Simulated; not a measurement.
# Re2Co2Ho, PBE +U: a self-consistent calculation at fixed positions

Program: an electronic-structure code (development build), plane waves with its own PAW datasets. The cell is a known structure type with other elements put in, at an estimated volume. It was generated, and needn't be a real material.

## Input

Lengths are in Å, energies in eV and positions fractional. Keys for the starting density, mixing and convergence are left out.

```yaml
crystal:
  lattice:
    - [0.0, 3.94949818, 0.0]
    - [3.94949818, 0.0, 0.0]
    - [1.97474909, 1.97474909, -5.33681138]
  atoms:
    - { symbol: Re, position: [0.375, 0.375, 0.25], spin: 2.0 }
    - { symbol: Re, position: [0.625, 0.625, 0.75], spin: 2.0 }
    - { symbol: Co, position: [0.75, 0.25, 0.5], spin: 3.0 }
    - { symbol: Co, position: [0.25, 0.75, 0.5], spin: 3.0 }
    - { symbol: Ho, position: [0.0, 0.0, 0.0], spin: 4.0 }
kpoints:
  mp_grid: { grid: [5, 5, 4], shift: [0.0, 0.0, 0.5] }
magnetization:
  spin_polarized: true
scf:
  occupations: { method: fermi_dirac, width: 0.0782 }
  lower_state_search: full
hamiltonian:
  pseudopotentials: { kind: paw }
  xc: pbe
  hubbard:
    projectors: all-electron-ortho-atomic
    sites:
      - { species: Co, l: d, u_eff: 4.19 }
      - { species: Ho, l: f, u_eff: 6.82 }
      - { species: Re, l: d, u_eff: 1.45 }
basis:
  ecutwfc: 420
```

## Result

- Free energy: -43296.8025 eV per cell, -8659.3605 eV per atom (its zero depends on the PAW datasets)
- Energy extrapolated to zero smearing: -43296.7747 eV per cell
- Valence electrons: 85
- k-points at the start of the run: 50 (the crystal's symmetry wasn't imposed)
- Spin: collinear
- Total spin moment of the cell: about 0.7 μB

Electrons near each atom are the smooth valence density's integral over a sphere (radii in Å: Re 1.40, Co 1.39, Ho 1.40). The spheres may overlap, only waves up to 11 Å⁻¹ are summed, and the values aren't ionic charges. The spin moments are the program's own, from other spheres that don't overlap.

| Atom | Electrons | Spin moment, μB |
|---|---|---|
| Re 1 | 13.82 | -0.07 |
| Re 2 | 13.82 | -0.07 |
| Co 3 | 17.18 | -1.65 |
| Co 4 | 17.18 | -1.65 |
| Ho 5 | 18.79 | 4.06 |

Long-wave Fourier components of the smooth valence density, as its integral over the cell times exp(-iG·r), in electrons:

| h k l | d, Å | Re | Im |
|---|---|---|---|
| 0 0 1 | 5.337 | -12.8 | 0.00 |
| 0 1 0 | 3.704 | 1.11 | 0.00 |
| 0 1 1 | 3.704 | 1.11 | 0.00 |
| 1 0 0 | 3.704 | 1.12 | 0.00 |
| 1 0 1 | 3.704 | 1.11 | 0.00 |
| 1 1 1 | 2.793 | 3.55 | 0.00 |
| 1 -1 0 | 2.793 | 3.55 | 0.00 |
| 0 0 2 | 2.668 | 21.5 | 0.00 |
| 0 1 2 | 2.643 | 22.1 | 0.00 |
| 0 1 -1 | 2.643 | 22.1 | 0.00 |
| 1 0 2 | 2.643 | 22.1 | 0.00 |
| 1 0 -1 | 2.643 | 22.1 | 0.00 |
| 1 1 0 | 2.474 | 33.9 | 0.00 |
| 1 1 2 | 2.474 | 33.9 | 0.00 |

This state isn't known to be the ground state. An open f shell has many self-consistent states, and a run often ends in a higher one.
